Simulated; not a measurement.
# Yb4Ge8Li4, PBE: a self-consistent calculation at fixed positions

Program: an electronic-structure code (development build), plane waves with its own PAW datasets. The cell is disordered. It was generated, and needn't be a real material.

## Input

Lengths are in Å, energies in eV and positions fractional. Keys for the starting density, mixing and convergence are left out.

```yaml
crystal:
  lattice:
    - [8.283439, -0.801549, -0.363707]
    - [-1.652195, 7.574722, 0.965222]
    - [-0.803059, -0.755442, 5.581897]
  atoms:
    - { symbol: Yb, position: [0.103375, 0.762003, 0.684745] }
    - { symbol: Yb, position: [0.343384, 0.785976, 0.256009] }
    - { symbol: Yb, position: [0.68009, 0.093763, 0.586095] }
    - { symbol: Yb, position: [0.702858, 0.621351, 0.362114] }
    - { symbol: Ge, position: [0.171629, 0.16495, 0.614011] }
    - { symbol: Ge, position: [0.993972, 0.93935, 0.163306] }
    - { symbol: Ge, position: [0.783935, 0.690227, 0.881795] }
    - { symbol: Ge, position: [0.692928, 0.300737, 0.083307] }
    - { symbol: Ge, position: [0.367592, 0.453775, 0.049404] }
    - { symbol: Ge, position: [0.670127, 0.931723, 0.070108] }
    - { symbol: Ge, position: [0.007162, 0.221552, 0.925358] }
    - { symbol: Ge, position: [0.473702, 0.704107, 0.749957] }
    - { symbol: Li, position: [0.502162, 0.385738, 0.700126] }
    - { symbol: Li, position: [0.372453, 0.178386, 0.308413] }
    - { symbol: Li, position: [0.409681, 0.06905, 0.889425] }
    - { symbol: Li, position: [0.995089, 0.523124, 0.089488] }
kpoints:
  mp_grid: { grid: [3, 3, 3], shift: [0.5, 0.5, 0.5] }
magnetization:
  spin_polarized: false
scf:
  occupations: { method: fermi_dirac, width: 0.0398 }
  lower_state_search: "off"
hamiltonian:
  pseudopotentials: { kind: paw }
  xc: pbe
basis:
  ecutwfc: 420
```

## Result

- Free energy: -90359.8740 eV per cell, -5647.4921 eV per atom (its zero depends on the PAW datasets)
- Energy extrapolated to zero smearing: -90359.8486 eV per cell
- Valence electrons: 220
- k-points at the start of the run: 14
- Spin: not polarised

Electrons near each atom are the smooth valence density's integral over a sphere (radii in Å: Yb 1.40, Ge 1.40, Li 1.40). The spheres may overlap, only waves up to 11 Å⁻¹ are summed, and the values aren't ionic charges.

| Atom | Electrons |
|---|---|
| Yb 1 | 22.05 |
| Yb 2 | 22.12 |
| Yb 3 | 22.05 |
| Yb 4 | 22.10 |
| Ge 5 | 12.77 |
| Ge 6 | 12.91 |
| Ge 7 | 13.09 |
| Ge 8 | 12.81 |
| Ge 9 | 12.83 |
| Ge 10 | 13.08 |
| Ge 11 | 12.83 |
| Ge 12 | 13.03 |
| Li 13 | 2.93 |
| Li 14 | 2.78 |
| Li 15 | 2.89 |
| Li 16 | 2.80 |

Long-wave Fourier components of the smooth valence density, as its integral over the cell times exp(-iG·r), in electrons:

| h k l | d, Å | Re | Im |
|---|---|---|---|
| 1 0 0 | 7.804 | -12.3 | 19.3 |
| 0 1 0 | 7.426 | 15.8 | 36.5 |
| 1 -1 0 | 6.474 | 6.96 | 7.61 |
| 0 0 1 | 5.604 | 12.4 | 1.99 |
| 1 0 -1 | 4.975 | -2.99 | -14.8 |
| 1 1 0 | 4.702 | 23.1 | -6.85 |
| 0 1 -1 | 4.544 | -20.3 | -14.6 |
| 1 -1 -1 | 4.499 | 13.8 | 19.4 |
| 0 1 1 | 4.405 | -0.10 | -1.60 |
| 1 0 1 | 4.221 | 12.3 | 21.7 |
| 1 -1 1 | 4.016 | 9.36 | 13.5 |
| 2 -1 0 | 4.002 | 19.1 | -20.5 |
| 2 0 0 | 3.902 | -23.6 | -28.2 |
| 1 -2 0 | 3.847 | -39.4 | 19.3 |

This state isn't known to be the ground state.
